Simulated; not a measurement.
# Sc2P2O8, LDA: a self-consistent calculation at fixed positions

Program: an electronic-structure code (development build), plane waves with its own PAW datasets. The cell is strained, with displaced atoms. It was generated, and needn't be a real material.

## Input

Lengths are in Å, energies in eV and positions fractional. Keys for the starting density, mixing and convergence are left out.

```yaml
crystal:
  lattice:
    - [-3.264772, 3.368165, 2.912895]
    - [3.204915, -3.322906, 2.793601]
    - [3.235417, 3.29355, -2.861531]
  atoms:
    - { symbol: Sc, position: [0.871461, 0.115465, 0.744015] }
    - { symbol: Sc, position: [0.114872, 0.861431, 0.246984] }
    - { symbol: P, position: [0.613645, 0.355242, 0.26562] }
    - { symbol: P, position: [0.378439, 0.63038, 0.761027] }
    - { symbol: O, position: [0.280256, 0.191252, 0.057013] }
    - { symbol: O, position: [0.225652, 0.652564, 0.936112] }
    - { symbol: O, position: [0.646368, 0.226614, 0.440822] }
    - { symbol: O, position: [0.208505, 0.272923, 0.559168] }
    - { symbol: O, position: [0.729348, 0.81692, 0.933666] }
    - { symbol: O, position: [0.789634, 0.729822, 0.420093] }
    - { symbol: O, position: [0.378622, 0.786837, 0.564125] }
    - { symbol: O, position: [0.788701, 0.364499, 0.069443] }
kpoints:
  mp_grid: { grid: [4, 4, 4], shift: [0.0, 0.5, 0.0] }
magnetization:
  spin_polarized: false
scf:
  occupations: { method: gaussian, width: 0.07 }
  lower_state_search: "off"
hamiltonian:
  pseudopotentials: { kind: paw }
  xc: lda
basis:
  ecutwfc: 420
```

## Result

- Free energy: -10086.6218 eV per cell, -840.5518 eV per atom (its zero depends on the PAW datasets)
- Energy extrapolated to zero smearing: -10086.6218 eV per cell
- Valence electrons: 80
- k-points at the start of the run: 32
- Spin: not polarised

Electrons near each atom are the smooth valence density's integral over a sphere (radii in Å: Sc 1.40, P 1.39, O 0.95). The spheres may overlap, only waves up to 11 Å⁻¹ are summed, and the values aren't ionic charges.

| Atom | Electrons |
|---|---|
| Sc 1 | 9.93 |
| Sc 2 | 9.91 |
| P 3 | 10.45 |
| P 4 | 10.32 |
| O 5 | 5.92 |
| O 6 | 6.02 |
| O 7 | 6.12 |
| O 8 | 5.91 |
| O 9 | 5.92 |
| O 10 | 5.89 |
| O 11 | 5.91 |
| O 12 | 5.86 |

Long-wave Fourier components of the smooth valence density, as the integral over the cell of the density times exp(-iG·r), in electrons:

| h k l | d, Å | Re | Im |
|---|---|---|---|
| 1 -1 0 | 4.650 | 0.26 | 0.36 |
| 0 0 1 | 4.609 | -0.13 | -0.36 |
| 1 0 0 | 4.367 | 3.49 | 0.93 |
| 1 0 -1 | 4.315 | 4.18 | -0.04 |
| 0 1 -1 | 4.300 | -3.51 | -0.22 |
| 0 1 0 | 4.226 | 5.63 | 0.81 |
| 1 -1 1 | 3.330 | -24.9 | -0.45 |
| 1 -1 -1 | 3.220 | 22.9 | -0.89 |
| 1 1 -1 | 2.853 | -0.19 | 0.14 |
| 2 -1 0 | 2.659 | 3.47 | -0.77 |
| 1 0 1 | 2.623 | 3.00 | -1.55 |
| 2 -1 -1 | 2.619 | -4.37 | 0.77 |
| 0 1 -2 | 2.614 | 3.48 | -1.15 |
| 1 -2 1 | 2.609 | 2.03 | 1.13 |

This state isn't known to be the ground state.
